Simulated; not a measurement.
# Os12H4, a composed functional: a self-consistent calculation at fixed positions

Program: an electronic-structure code (development build), plane waves with its own PAW datasets. The cell is a known structure type with other elements put in, at an estimated volume. It was generated, and needn't be a real material.

## Input

Lengths are in Å, energies in eV and positions fractional. Keys for the starting density, mixing and convergence are left out.

```yaml
crystal:
  lattice:
    - [4.816675, 0.0, 0.0]
    - [0.0, 6.182181, 0.0]
    - [0.0, 0.0, 4.272135]
  atoms:
    - { symbol: Os, position: [0.5263, 0.75, 0.1378] }
    - { symbol: Os, position: [0.9737, 0.25, 0.6378] }
    - { symbol: Os, position: [0.0263, 0.75, 0.3622] }
    - { symbol: Os, position: [0.4737, 0.25, 0.8622] }
    - { symbol: Os, position: [0.3182, 0.4397, 0.3372] }
    - { symbol: Os, position: [0.1818, 0.5603, 0.8372] }
    - { symbol: Os, position: [0.8182, 0.0603, 0.1628] }
    - { symbol: Os, position: [0.6818, 0.9397, 0.6628] }
    - { symbol: Os, position: [0.6818, 0.5603, 0.6628] }
    - { symbol: Os, position: [0.8182, 0.4397, 0.1628] }
    - { symbol: Os, position: [0.1818, 0.9397, 0.8372] }
    - { symbol: Os, position: [0.3182, 0.0603, 0.3372] }
    - { symbol: H, position: [0.379, 0.75, 0.548] }
    - { symbol: H, position: [0.121, 0.25, 0.048] }
    - { symbol: H, position: [0.879, 0.75, 0.952] }
    - { symbol: H, position: [0.621, 0.25, 0.452] }
kpoints:
  mp_grid: { grid: [4, 3, 4], shift: [0.0, 0.5, 0.5] }
magnetization:
  spin_polarized: false
scf:
  occupations: { method: gaussian, width: 0.1739 }
  lower_state_search: "off"
hamiltonian:
  pseudopotentials: { kind: paw }
  xc: { exchange: slater, correlation: lda }
basis:
  ecutwfc: 420
```

## Result

- Free energy: -133445.2797 eV per cell, -8340.3300 eV per atom (its zero depends on the PAW datasets)
- Energy extrapolated to zero smearing: -133445.2222 eV per cell
- Valence electrons: 196
- k-points at the start of the run: 12
- Spin: not polarised

Electrons near each atom are the smooth valence density's integral over a sphere (radii in Å: Os 1.40, H 0.66). The spheres may overlap, only waves up to 11 Å⁻¹ are summed, and the values aren't ionic charges.

| Atom | Electrons |
|---|---|
| Os 1 | 16.98 |
| Os 2 | 16.98 |
| Os 3 | 16.98 |
| Os 4 | 16.98 |
| Os 5 | 17.09 |
| Os 6 | 17.09 |
| Os 7 | 17.09 |
| Os 8 | 17.09 |
| Os 9 | 17.09 |
| Os 10 | 17.09 |
| Os 11 | 17.09 |
| Os 12 | 17.09 |
| H 13 | 0.82 |
| H 14 | 0.82 |
| H 15 | 0.82 |
| H 16 | 0.82 |

Long-wave Fourier components of the smooth valence density, as its integral over the cell times exp(-iG·r), in electrons:

| h k l | d, Å | Re | Im |
|---|---|---|---|
| 0 1 1 | 3.515 | 4.66 | 0.00 |
| 0 1 -1 | 3.515 | -4.66 | 0.00 |
| 1 0 1 | 3.196 | -6.33 | 0.00 |
| 1 0 -1 | 3.196 | -6.33 | 0.00 |
| 0 2 0 | 3.091 | 14.7 | 0.00 |
| 1 1 1 | 2.839 | 6.93 | 0.00 |
| 1 1 -1 | 2.839 | 6.93 | 0.00 |
| 1 -1 1 | 2.839 | -6.93 | 0.00 |
| 1 -1 -1 | 2.839 | -6.93 | 0.00 |
| 2 0 0 | 2.408 | -10.1 | 0.00 |
| 2 1 0 | 2.244 | 20.4 | 0.00 |
| 2 -1 0 | 2.244 | -20.4 | 0.00 |
| 1 2 1 | 2.222 | 22.4 | 0.00 |
| 1 2 -1 | 2.222 | 22.4 | 0.00 |

This state isn't known to be the ground state.
